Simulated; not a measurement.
# Ca2PI, r2SCAN: a self-consistent calculation at fixed positions

Program: an electronic-structure code (development build), plane waves with its own PAW datasets. The cell is a crystal's, with a point defect. It was generated, and needn't be a real material.

## Input

Lengths are in Å, energies in eV and positions fractional. Keys for the starting density, mixing and convergence are left out.

```yaml
crystal:
  lattice:
    - [4.416395, -0.033934, 0.146336]
    - [-2.237585, 3.637967, -0.037058]
    - [-1.966857, 1.295524, 7.430789]
  atoms:
    - { symbol: Ca, position: [0.227813, 0.777873, 0.657399] }
    - { symbol: Ca, position: [0.692369, 0.156268, 0.289535] }
    - { symbol: P, position: [0.992741, 0.986628, 0.988419] }
    - { symbol: I, position: [0.530341, 0.484817, 0.484586] }
kpoints:
  mp_grid: { grid: [5, 5, 3], shift: [0.0, 0.0, 0.5] }
magnetization:
  spin_polarized: false
scf:
  occupations: { method: fermi_dirac }
  lower_state_search: "off"
hamiltonian:
  pseudopotentials: { kind: paw }
  xc: r2scan
basis:
  ecutwfc: 500
```

## Result

- Free energy: -11931.1678 eV per cell, -2982.7920 eV per atom (its zero depends on the PAW datasets)
- Energy extrapolated to zero smearing: -11931.1104 eV per cell
- Valence electrons: 42
- k-points at the start of the run: 38
- Spin: not polarised

Electrons near each atom are the smooth valence density's integral over a sphere (radii in Å: Ca 1.40, P 1.39, I 1.40). The spheres may overlap, only waves up to 11 Å⁻¹ are summed, and the values aren't ionic charges.

| Atom | Electrons |
|---|---|
| Ca 1 | 8.58 |
| Ca 2 | 8.57 |
| P 3 | 4.02 |
| I 4 | 15.42 |

Long-wave Fourier components of the smooth valence density, as the integral over the cell of the density times exp(-iG·r), in electrons:

| h k l | d, Å | Re | Im |
|---|---|---|---|
| 0 0 1 | 7.478 | -17.8 | -2.33 |
| 0 0 2 | 3.739 | 6.02 | -0.23 |
| 1 0 0 | 3.728 | -10.5 | 2.02 |
| 1 -1 -1 | 3.712 | -6.49 | 3.92 |
| 1 -1 0 | 3.646 | 1.33 | -3.98 |
| 0 1 0 | 3.562 | -4.31 | 0.09 |
| 1 0 -1 | 3.477 | 2.46 | -4.22 |
| 0 1 1 | 3.466 | 1.80 | -2.05 |
| 1 0 1 | 3.211 | 22.9 | 3.81 |
| 1 -1 -2 | 3.076 | 20.1 | -7.84 |
| 0 1 -1 | 3.014 | 19.6 | 0.32 |
| 1 -1 1 | 2.966 | -1.33 | 3.45 |
| 0 1 2 | 2.846 | -3.87 | -0.02 |
| 1 0 -2 | 2.781 | 1.04 | 2.76 |

This state isn't known to be the ground state.
